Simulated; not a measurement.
# Rh3Hf, r2SCAN: a self-consistent calculation at fixed positions

Program: an electronic-structure code (development build), plane waves with its own PAW datasets. The cell matches entry 1537856 of the Crystallography Open Database, at 1.042 times its volume per atom.

## Input

Lengths are in Å, energies in eV and positions fractional. Keys for the starting density, mixing and convergence are left out.

```yaml
crystal:
  lattice:
    - [3.965628, 0.0, 0.0]
    - [0.0, 3.965628, 0.0]
    - [0.0, 0.0, 3.965628]
  atoms:
    - { symbol: Rh, position: [0.0, 0.5, 0.5] }
    - { symbol: Rh, position: [0.5, 0.0, 0.5] }
    - { symbol: Rh, position: [0.5, 0.5, 0.0] }
    - { symbol: Hf, position: [0.0, 0.0, 0.0] }
kpoints:
  mp_grid: { grid: [5, 5, 5], shift: [0.5, 0.5, 0.5] }
magnetization:
  spin_polarized: false
scf:
  occupations: { method: fermi_dirac }
  lower_state_search: "off"
hamiltonian:
  pseudopotentials: { kind: paw }
  xc: r2scan
basis:
  ecutwfc: 500
```

## Result

- Free energy: -34981.9622 eV per cell, -8745.4906 eV per atom (its zero depends on the PAW datasets)
- Energy extrapolated to zero smearing: -34981.9026 eV per cell
- Valence electrons: 77
- k-points at the start of the run: 10
- Spin: not polarised

Electrons near each atom are the smooth valence density's integral over a sphere (radii in Å: Rh 1.40, Hf 1.40). The spheres may overlap, only waves up to 11 Å⁻¹ are summed, and the values aren't ionic charges.

| Atom | Electrons |
|---|---|
| Rh 1 | 16.37 |
| Rh 2 | 16.37 |
| Rh 3 | 16.37 |
| Hf 4 | 24.06 |

Long-wave Fourier components of the smooth valence density, as its integral over the cell times exp(-iG·r), in electrons:

| h k l | d, Å | Re | Im |
|---|---|---|---|
| 0 0 1 | 3.966 | 7.29 | 0.00 |
| 0 1 0 | 3.966 | 7.29 | 0.00 |
| 1 0 0 | 3.966 | 7.29 | 0.00 |
| 0 1 1 | 2.804 | 6.47 | 0.00 |
| 0 1 -1 | 2.804 | 6.47 | 0.00 |
| 1 0 1 | 2.804 | 6.47 | 0.00 |
| 1 0 -1 | 2.804 | 6.47 | 0.00 |
| 1 1 0 | 2.804 | 6.47 | 0.00 |
| 1 -1 0 | 2.804 | 6.47 | 0.00 |
| 1 1 1 | 2.290 | 38.1 | 0.00 |
| 1 1 -1 | 2.290 | 38.1 | 0.00 |
| 1 -1 1 | 2.290 | 38.1 | 0.00 |
| 1 -1 -1 | 2.290 | 38.1 | 0.00 |
| 0 0 2 | 1.983 | 31.7 | 0.00 |

This state isn't known to be the ground state.
